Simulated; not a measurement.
# O8Mo2Cu2, PBE: a self-consistent calculation at fixed positions

Program: an electronic-structure code (development build), plane waves with its own PAW datasets. The cell is strained, with displaced atoms. It was generated, and needn't be a real material.

## Input

Lengths are in Å, energies in eV and positions fractional. Keys for the starting density, mixing and convergence are left out.

```yaml
crystal:
  lattice:
    - [4.777291, -0.002072, -0.040124]
    - [-0.221013, 4.904257, 0.019179]
    - [-0.975877, 0.086376, 5.860149]
  atoms:
    - { symbol: O, position: [0.782495, 0.56645, 0.382234] }
    - { symbol: O, position: [0.225898, 0.430564, 0.629332] }
    - { symbol: Mo, position: [0.025792, 0.245367, 0.309911] }
    - { symbol: Mo, position: [0.966382, 0.737309, 0.670485] }
    - { symbol: O, position: [0.214278, 0.967869, 0.413039] }
    - { symbol: O, position: [0.778891, 0.033755, 0.599862] }
    - { symbol: Cu, position: [0.482649, 0.248862, 0.842271] }
    - { symbol: Cu, position: [0.501788, 0.749386, 0.158278] }
    - { symbol: O, position: [0.250149, 0.412095, 0.144443] }
    - { symbol: O, position: [0.739747, 0.577371, 0.850527] }
    - { symbol: O, position: [0.731649, 0.092062, 0.103591] }
    - { symbol: O, position: [0.258908, 0.905991, 0.874309] }
kpoints:
  mp_grid: { grid: [4, 4, 3], shift: [0.0, 0.0, 0.0] }
magnetization:
  spin_polarized: false
scf:
  occupations: { method: fermi_dirac, width: 0.0418 }
  lower_state_search: "off"
hamiltonian:
  pseudopotentials: { kind: paw }
  xc: pbe
basis:
  ecutwfc: 420
```

## Result

- Free energy: -27698.9994 eV per cell, -2308.2499 eV per atom (its zero depends on the PAW datasets)
- Energy extrapolated to zero smearing: -27698.9860 eV per cell
- Valence electrons: 114
- k-points at the start of the run: 26
- Spin: not polarised

Electrons near each atom are the smooth valence density's integral over a sphere (radii in Å: O 0.95, Mo 1.40, Cu 1.40). The spheres may overlap, only waves up to 11 Å⁻¹ are summed, and the values aren't ionic charges.

| Atom | Electrons |
|---|---|
| O 1 | 5.72 |
| O 2 | 5.70 |
| Mo 3 | 14.06 |
| Mo 4 | 13.97 |
| O 5 | 5.78 |
| O 6 | 5.73 |
| Cu 7 | 19.05 |
| Cu 8 | 18.72 |
| O 9 | 5.75 |
| O 10 | 5.70 |
| O 11 | 5.73 |
| O 12 | 5.71 |

Long-wave Fourier components of the smooth valence density, as its integral over the cell times exp(-iG·r), in electrons:

| h k l | d, Å | Re | Im |
|---|---|---|---|
| 0 0 1 | 5.851 | 7.12 | 0.77 |
| 0 1 0 | 4.903 | -0.12 | -0.40 |
| 1 0 0 | 4.702 | -10.0 | -1.14 |
| 1 0 -1 | 4.017 | -27.6 | -0.25 |
| 0 1 1 | 3.792 | 6.06 | -1.93 |
| 0 1 -1 | 3.725 | -6.73 | -1.08 |
| 1 -1 0 | 3.467 | 6.02 | -0.18 |
| 1 0 1 | 3.392 | -28.2 | -1.55 |
| 1 1 0 | 3.325 | -6.85 | -0.40 |
| 1 -1 -1 | 3.183 | -41.5 | 1.15 |
| 1 1 -1 | 3.037 | 37.6 | 1.41 |
| 0 0 2 | 2.926 | -18.6 | -1.36 |
| 1 -1 1 | 2.815 | 32.7 | 2.14 |
| 1 1 1 | 2.764 | -32.0 | -1.47 |

This state isn't known to be the ground state.
